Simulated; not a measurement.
# Fe2F4, r2SCANh: a self-consistent calculation at fixed positions

Program: an electronic-structure code (development build), plane waves with its own PAW datasets. The cell is strained, with displaced atoms. It was generated, and needn't be a real material.

## Input

Lengths are in Å, energies in eV and positions fractional. Keys for the starting density, mixing and convergence are left out.

```yaml
crystal:
  lattice:
    - [4.382811, 0.055005, 0.151956]
    - [0.055005, 4.720468, 0.009474]
    - [0.107131, 0.006679, 3.251624]
  atoms:
    - { symbol: Fe, position: [0.003898, 0.983813, 0.000559], spin: 4.0 }
    - { symbol: Fe, position: [0.481024, 0.481532, 0.504786], spin: -4.0 }
    - { symbol: F, position: [0.284461, 0.30828, 0.025829] }
    - { symbol: F, position: [0.20596, 0.795462, 0.487543] }
    - { symbol: F, position: [0.676714, 0.724181, 0.993012] }
    - { symbol: F, position: [0.796042, 0.186035, 0.52092] }
kpoints:
  mp_grid: { grid: [3, 2, 3], shift: [0, 0, 0] }
magnetization:
  spin_polarized: true
scf:
  occupations: { method: fermi_dirac, width: 0.0402 }
hamiltonian:
  pseudopotentials: { kind: paw }
  xc: r2scanh
basis:
  ecutwfc: 500
```

## Result

The hybrid ran on the mesh above. Its free energy and density were then corrected to a 4×4×6 mesh, by adding the change that an r2SCAN run showed between the two meshes.

- Free energy: -12211.6881 eV per cell, -2035.2814 eV per atom (its zero depends on the PAW datasets)
- Valence electrons: 60
- k-points at the start of the run: 10
- Spin: collinear
- Total spin moment of the cell: about 0.0 μB

Electrons near each atom are the smooth valence density's integral over a sphere (radii in Å: Fe 1.40, F 0.96). The spheres may overlap, only waves up to 11 Å⁻¹ are summed, and the values aren't ionic charges. The spin moments are the program's own, from other spheres that don't overlap.

| Atom | Electrons | Spin moment, μB |
|---|---|---|
| Fe 1 | 15.64 | 3.37 |
| Fe 2 | 15.68 | -3.35 |
| F 3 | 6.82 | -0.02 |
| F 4 | 6.83 | 0.01 |
| F 5 | 6.80 | 0.01 |
| F 6 | 6.81 | 0.01 |

Long-wave Fourier components of the smooth valence density, as the integral over the cell of the density times exp(-iG·r), in electrons:

| h k l | d, Å | Re | Im |
|---|---|---|---|
| 0 1 0 | 4.719 | 1.00 | 0.41 |
| 1 0 0 | 4.375 | -0.55 | -2.39 |
| 1 1 0 | 3.247 | 25.1 | 4.04 |
| 0 0 1 | 3.246 | 0.00 | -0.06 |
| 1 -1 0 | 3.171 | 25.0 | 1.70 |
| 1 0 1 | 2.695 | 12.9 | 0.51 |
| 0 1 1 | 2.678 | 15.0 | 2.48 |
| 0 1 -1 | 2.671 | 14.9 | 2.36 |
| 1 0 -1 | 2.526 | 16.3 | 0.86 |
| 0 2 0 | 2.360 | 3.93 | 5.05 |
| 1 1 1 | 2.358 | -16.2 | -1.20 |
| 1 -1 1 | 2.323 | 15.7 | -0.12 |
| 1 1 -1 | 2.238 | -16.3 | -3.00 |
| 1 -1 -1 | 2.217 | 16.1 | 0.75 |

This state isn't known to be the ground state. The atoms' spin moments are those before the correction to the finer mesh. A hybrid can settle in a wrong state on a partly filled d or f shell, so these values are doubtful.
